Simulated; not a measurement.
# Se4Li2Nb2, r2SCAN: a self-consistent calculation at fixed positions

Program: an electronic-structure code (development build), plane waves with its own PAW datasets. The cell is a known structure type with other elements put in, at an estimated volume. It was generated, and needn't be a real material.

## Input

Lengths are in Å, energies in eV and positions fractional. Keys for the starting density, mixing and convergence are left out.

```yaml
crystal:
  lattice:
    - [1.767724, 3.061787, 0.0]
    - [-1.767724, 3.061787, 0.0]
    - [0.0, 0.0, 13.691766]
  atoms:
    - { symbol: Se, position: [0.3333, 0.3334, 0.128] }
    - { symbol: Se, position: [0.6666, 0.6667, 0.628] }
    - { symbol: Se, position: [0.3333, 0.3334, 0.372] }
    - { symbol: Se, position: [0.6667, 0.6667, 0.872] }
    - { symbol: Li, position: [0.0, 0.0, 0.0] }
    - { symbol: Li, position: [0.0, 0.0, 0.5] }
    - { symbol: Nb, position: [0.0, 0.0, 0.25] }
    - { symbol: Nb, position: [0.0, 0.0, 0.75] }
kpoints:
  mp_grid: { grid: [6, 6, 2], shift: [0.0, 0.0, 0.5] }
magnetization:
  spin_polarized: false
scf:
  occupations: { method: gaussian, width: 0.0413 }
  lower_state_search: "off"
hamiltonian:
  pseudopotentials: { kind: paw }
  xc: r2scan
basis:
  ecutwfc: 500
```

## Result

- Free energy: -31459.9613 eV per cell, -3932.4952 eV per atom (its zero depends on the PAW datasets)
- Energy extrapolated to zero smearing: -31459.9613 eV per cell
- Valence electrons: 96
- k-points at the start of the run: 21
- Spin: not polarised

Electrons near each atom are the smooth valence density's integral over a sphere (radii in Å: Se 1.40, Li 1.40, Nb 1.40). The spheres may overlap, only waves up to 11 Å⁻¹ are summed, and the values aren't ionic charges.

| Atom | Electrons |
|---|---|
| Se 1 | 15.25 |
| Se 2 | 15.25 |
| Se 3 | 15.25 |
| Se 4 | 15.25 |
| Li 5 | 2.67 |
| Li 6 | 2.67 |
| Nb 7 | 11.29 |
| Nb 8 | 11.29 |

Long-wave Fourier components of the smooth valence density, as its integral over the cell times exp(-iG·r), in electrons:

| h k l | d, Å | Re | Im |
|---|---|---|---|
| 0 0 2 | 6.846 | -19.5 | 0.00 |
| 0 0 4 | 3.423 | -27.9 | 0.00 |
| 0 1 0 | 3.062 | -4.67 | 0.01 |
| 1 0 0 | 3.062 | -4.66 | 0.00 |
| 1 1 0 | 3.062 | -4.66 | 0.00 |
| 0 1 1 | 2.988 | -27.1 | 0.01 |
| 0 1 -1 | 2.988 | 27.1 | -0.01 |
| 1 0 1 | 2.988 | -27.1 | 0.00 |
| 1 0 -1 | 2.988 | 27.1 | 0.01 |
| 1 1 1 | 2.988 | 27.1 | 0.00 |
| 1 1 -1 | 2.988 | -27.1 | 0.01 |
| 0 1 2 | 2.795 | -8.07 | 0.00 |
| 0 1 -2 | 2.795 | -8.07 | 0.00 |
| 1 1 2 | 2.795 | -8.07 | -0.01 |

This state isn't known to be the ground state.
